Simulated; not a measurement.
# TaNaS2, PBE: a self-consistent calculation at fixed positions

Program: an electronic-structure code (development build), plane waves with its own PAW datasets. The cell is a known structure type with other elements put in, then strained and with its atoms displaced. It was generated, and needn't be a real material.

## Input

Lengths are in Å, energies in eV and positions fractional. Keys for the starting density, mixing and convergence are left out.

```yaml
crystal:
  lattice:
    - [1.769833, 3.052303, -0.008243]
    - [-1.789535, 3.063678, -0.051477]
    - [-1.697473, 0.956831, 7.025885]
  atoms:
    - { symbol: Ta, position: [0.941819, 0.993823, 0.9926] }
    - { symbol: Na, position: [0.520655, 0.969776, 0.54959] }
    - { symbol: S, position: [0.228125, 0.548006, 0.80009] }
    - { symbol: S, position: [0.69126, 0.618027, 0.174143] }
kpoints:
  mp_grid: { grid: [6, 6, 3], shift: [0.0, 0.5, 0.5] }
magnetization:
  spin_polarized: false
scf:
  occupations: { method: fermi_dirac }
  lower_state_search: "off"
hamiltonian:
  pseudopotentials: { kind: paw }
  xc: pbe
basis:
  ecutwfc: 420
```

## Result

- Free energy: -13225.3988 eV per cell, -3306.3497 eV per atom (its zero depends on the PAW datasets)
- Energy extrapolated to zero smearing: -13225.3791 eV per cell
- Valence electrons: 34
- k-points at the start of the run: 54
- Spin: not polarised

Electrons near each atom are the smooth valence density's integral over a sphere (radii in Å: Ta 1.40, Na 1.40, S 1.32). The spheres may overlap, only waves up to 11 Å⁻¹ are summed, and the values aren't ionic charges.

| Atom | Electrons |
|---|---|
| Ta 1 | 11.67 |
| Na 2 | 8.31 |
| S 3 | 5.73 |
| S 4 | 5.70 |

Long-wave Fourier components of the smooth valence density, as its integral over the cell times exp(-iG·r), in electrons:

| h k l | d, Å | Re | Im |
|---|---|---|---|
| 0 0 1 | 7.055 | 7.40 | 3.40 |
| 0 0 2 | 3.527 | 8.66 | -4.19 |
| 1 0 0 | 3.041 | -0.95 | 3.10 |
| 0 1 1 | 3.038 | -0.82 | 1.82 |
| 1 1 0 | 3.034 | -1.07 | 2.46 |
| 0 1 0 | 2.985 | 8.61 | 4.20 |
| 1 0 -1 | 2.938 | 7.70 | 2.39 |
| 1 1 1 | 2.922 | 7.30 | 2.13 |
| 1 1 -1 | 2.670 | 14.7 | 3.07 |
| 1 0 1 | 2.667 | 14.3 | 0.79 |
| 0 1 2 | 2.630 | 14.4 | -3.04 |
| 0 1 -1 | 2.530 | -1.87 | -1.71 |
| 1 0 -2 | 2.471 | -2.67 | -1.69 |
| 1 1 2 | 2.456 | -2.91 | 5.95 |

This state isn't known to be the ground state.
